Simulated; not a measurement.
# Mn6Zn2N2, PBE: a self-consistent calculation at fixed positions

Program: an electronic-structure code (development build), plane waves with its own PAW datasets. The cell is strained, with displaced atoms. It was generated, and needn't be a real material.

## Input

Lengths are in Å, energies in eV and positions fractional. Keys for the starting density, mixing and convergence are left out.

```yaml
crystal:
  lattice:
    - [3.976094, 0.094602, -3.995184]
    - [0.108751, 4.101975, 0.014149]
    - [3.972754, 0.1229, 3.991844]
  atoms:
    - { symbol: Mn, position: [0.248989, 0.495409, 0.745898] }
    - { symbol: Mn, position: [0.749667, 0.50217, 0.252334] }
    - { symbol: Mn, position: [0.001314, 0.98981, 0.506194] }
    - { symbol: Mn, position: [0.49504, 0.999166, 0.008424] }
    - { symbol: Mn, position: [0.255086, 0.495002, 0.252146] }
    - { symbol: Mn, position: [0.7439, 0.501357, 0.743774] }
    - { symbol: Zn, position: [0.99176, 0.994688, 0.010227] }
    - { symbol: Zn, position: [0.505207, 0.999337, 0.503362] }
    - { symbol: "N", position: [0.001609, 0.504215, 0.49869] }
    - { symbol: "N", position: [0.495706, 0.502025, 0.009049] }
kpoints:
  mp_grid: { grid: [3, 5, 3], shift: [0.0, 0.0, 0.0] }
magnetization:
  spin_polarized: false
scf:
  occupations: { method: fermi_dirac }
  lower_state_search: "off"
hamiltonian:
  pseudopotentials: { kind: paw }
  xc: pbe
basis:
  ecutwfc: 420
```

## Result

- Free energy: -30797.4493 eV per cell, -3079.7449 eV per atom (its zero depends on the PAW datasets)
- Energy extrapolated to zero smearing: -30797.1101 eV per cell
- Valence electrons: 124
- k-points at the start of the run: 23
- Spin: not polarised

Electrons near each atom are the smooth valence density's integral over a sphere (radii in Å: Mn 1.40, Zn 1.40, N 1.02). The spheres may overlap, only waves up to 11 Å⁻¹ are summed, and the values aren't ionic charges.

| Atom | Electrons |
|---|---|
| Mn 1 | 14.64 |
| Mn 2 | 14.70 |
| Mn 3 | 14.53 |
| Mn 4 | 14.52 |
| Mn 5 | 14.74 |
| Mn 6 | 14.59 |
| Zn 7 | 11.19 |
| Zn 8 | 11.23 |
| N 9 | 5.01 |
| N 10 | 5.00 |

Long-wave Fourier components of the smooth valence density, as its integral over the cell times exp(-iG·r), in electrons:

| h k l | d, Å | Re | Im |
|---|---|---|---|
| 1 0 0 | 5.634 | -0.89 | 0.21 |
| 0 0 1 | 5.628 | -1.29 | -0.94 |
| 0 1 0 | 4.097 | -12.7 | 0.91 |
| 1 0 -1 | 3.993 | -12.5 | -0.84 |
| 1 0 1 | 3.970 | -12.4 | 0.17 |
| 0 1 1 | 3.383 | 1.07 | -0.74 |
| 1 1 0 | 3.367 | -0.22 | 1.42 |
| 1 -1 0 | 3.263 | 1.61 | -0.52 |
| 0 1 -1 | 3.247 | 1.00 | -0.14 |
| 1 1 1 | 2.931 | 2.59 | -0.28 |
| 1 -1 -1 | 2.870 | 2.57 | 0.69 |
| 1 1 -1 | 2.850 | 2.55 | -0.53 |
| 2 0 0 | 2.817 | 2.49 | 0.58 |
| 0 0 2 | 2.814 | 2.39 | -4.29 |

This state isn't known to be the ground state.
